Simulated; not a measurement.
# Ni4Yb2, r2SCAN: a self-consistent calculation at fixed positions

Program: an electronic-structure code (development build), plane waves with its own PAW datasets. The cell matches entry 1538937 of the Crystallography Open Database, at 0.994 times its volume per atom.

## Input

Lengths are in Å, energies in eV and positions fractional. Keys for the starting density, mixing and convergence are left out.

```yaml
crystal:
  lattice:
    - [0.0, 3.541886, 3.541886]
    - [3.541886, 0.0, 3.541886]
    - [3.541886, 3.541886, 0.0]
  atoms:
    - { symbol: Ni, position: [0.625, 0.625, 0.625] }
    - { symbol: Ni, position: [0.125, 0.625, 0.625] }
    - { symbol: Ni, position: [0.625, 0.625, 0.125] }
    - { symbol: Ni, position: [0.625, 0.125, 0.625] }
    - { symbol: Yb, position: [0.0, 0.0, 0.0] }
    - { symbol: Yb, position: [0.25, 0.25, 0.25] }
kpoints:
  mp_grid: { grid: [5, 5, 5], shift: [0.0, 0.0, 0.0] }
magnetization:
  spin_polarized: false
scf:
  occupations: { method: fermi_dirac }
  lower_state_search: standard
hamiltonian:
  pseudopotentials: { kind: paw }
  xc: r2scan
basis:
  ecutwfc: 500
```

## Result

- Free energy: -50994.8928 eV per cell, -8499.1488 eV per atom (its zero depends on the PAW datasets)
- Energy extrapolated to zero smearing: -50994.6938 eV per cell
- Valence electrons: 120
- k-points at the start of the run: 10
- Spin: not polarised

Electrons near each atom are the smooth valence density's integral over a sphere (radii in Å: Ni 1.38, Yb 1.40). The spheres may overlap, only waves up to 11 Å⁻¹ are summed, and the values aren't ionic charges.

| Atom | Electrons |
|---|---|
| Ni 1 | 17.81 |
| Ni 2 | 17.81 |
| Ni 3 | 17.81 |
| Ni 4 | 17.81 |
| Yb 5 | 22.10 |
| Yb 6 | 22.10 |

Long-wave Fourier components of the smooth valence density, as its integral over the cell times exp(-iG·r), in electrons:

| h k l | d, Å | Re | Im |
|---|---|---|---|
| 0 0 1 | 4.090 | -2.65 | 2.65 |
| 0 1 0 | 4.090 | -2.65 | 2.65 |
| 1 0 0 | 4.090 | -2.65 | 2.65 |
| 1 1 1 | 4.090 | -2.65 | -2.65 |
| 0 1 -1 | 2.505 | 29.0 | 0.00 |
| 1 0 -1 | 2.505 | 29.0 | 0.00 |
| 1 1 2 | 2.505 | 29.0 | 0.00 |
| 1 2 1 | 2.505 | 29.0 | 0.00 |
| 1 -1 0 | 2.505 | 29.0 | 0.00 |
| 2 1 1 | 2.505 | 29.0 | 0.00 |
| 0 1 2 | 2.136 | 28.3 | 28.3 |
| 0 2 1 | 2.136 | 28.3 | 28.3 |
| 1 0 2 | 2.136 | 28.3 | 28.3 |
| 1 1 -1 | 2.136 | 28.3 | -28.3 |

This state isn't known to be the ground state.
